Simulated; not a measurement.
# B2LiOs3, HSE06: a self-consistent calculation at fixed positions

Program: an electronic-structure code (development build), plane waves with its own PAW datasets. The cell is a known structure type with other elements put in, then strained and with its atoms displaced. It was generated, and needn't be a real material.

## Input

Lengths are in Å, energies in eV and positions fractional. Keys for the starting density, mixing and convergence are left out.

```yaml
crystal:
  lattice:
    - [5.076543, -0.103883, 0.10426]
    - [-2.628237, 4.440985, -0.017663]
    - [0.054094, 0.020649, 2.626285]
  atoms:
    - { symbol: B, position: [0.387815, 0.69166, 0.986443] }
    - { symbol: B, position: [0.677662, 0.338793, 0.975714] }
    - { symbol: Li, position: [0.002633, 0.939158, 0.045788] }
    - { symbol: Os, position: [0.474447, 0.974768, 0.47301], spin: 2.0 }
    - { symbol: Os, position: [0.475254, 0.458027, 0.428953], spin: 2.0 }
    - { symbol: Os, position: [0.010078, 0.533443, 0.467299], spin: 2.0 }
kpoints:
  mp_grid: { grid: [3, 3, 4], shift: [0, 0, 0] }
magnetization:
  spin_polarized: true
scf:
  occupations: { method: gaussian, width: 0.0338 }
hamiltonian:
  pseudopotentials: { kind: paw }
  xc: hse06
basis:
  ecutwfc: 420
```

## Result

The hybrid ran on the mesh above. Its free energy and density were then corrected to a 4×4×7 mesh, by adding the change that a PBE run showed between the two meshes.

- Free energy: -34667.2280 eV per cell, -5777.8713 eV per atom (its zero depends on the PAW datasets)
- Valence electrons: 57
- k-points at the start of the run: 19
- Spin: collinear, with every site's spin moment under 0.01 μB

Electrons near each atom are the smooth valence density's integral over a sphere (radii in Å: B 1.15, Li 1.40, Os 1.40). The spheres may overlap, only waves up to 11 Å⁻¹ are summed, and the values aren't ionic charges.

| Atom | Electrons |
|---|---|
| B 1 | 4.92 |
| B 2 | 4.68 |
| Li 3 | 3.43 |
| Os 4 | 16.52 |
| Os 5 | 16.25 |
| Os 6 | 16.29 |

Long-wave Fourier components of the smooth valence density, as its integral over the cell times exp(-iG·r), in electrons:

| h k l | d, Å | Re | Im |
|---|---|---|---|
| 1 -1 0 | 4.471 | -11.8 | -3.85 |
| 0 1 0 | 4.386 | -11.3 | 2.35 |
| 1 0 0 | 4.313 | -11.9 | -4.06 |
| 0 0 1 | 2.624 | -18.4 | -6.59 |
| 1 -2 0 | 2.580 | -4.12 | 5.48 |
| 2 -1 0 | 2.535 | -4.04 | -1.10 |
| 1 1 0 | 2.489 | -3.78 | 2.47 |
| 1 -1 1 | 2.291 | 6.82 | 0.17 |
| 1 0 1 | 2.287 | 5.40 | 4.50 |
| 0 1 1 | 2.269 | 6.04 | 2.18 |
| 1 -1 -1 | 2.236 | 7.88 | 1.92 |
| 0 1 -1 | 2.235 | 5.96 | -2.46 |
| 2 -2 0 | 2.235 | 18.3 | -0.50 |
| 1 0 -1 | 2.200 | 6.63 | 0.52 |

This state isn't known to be the ground state.
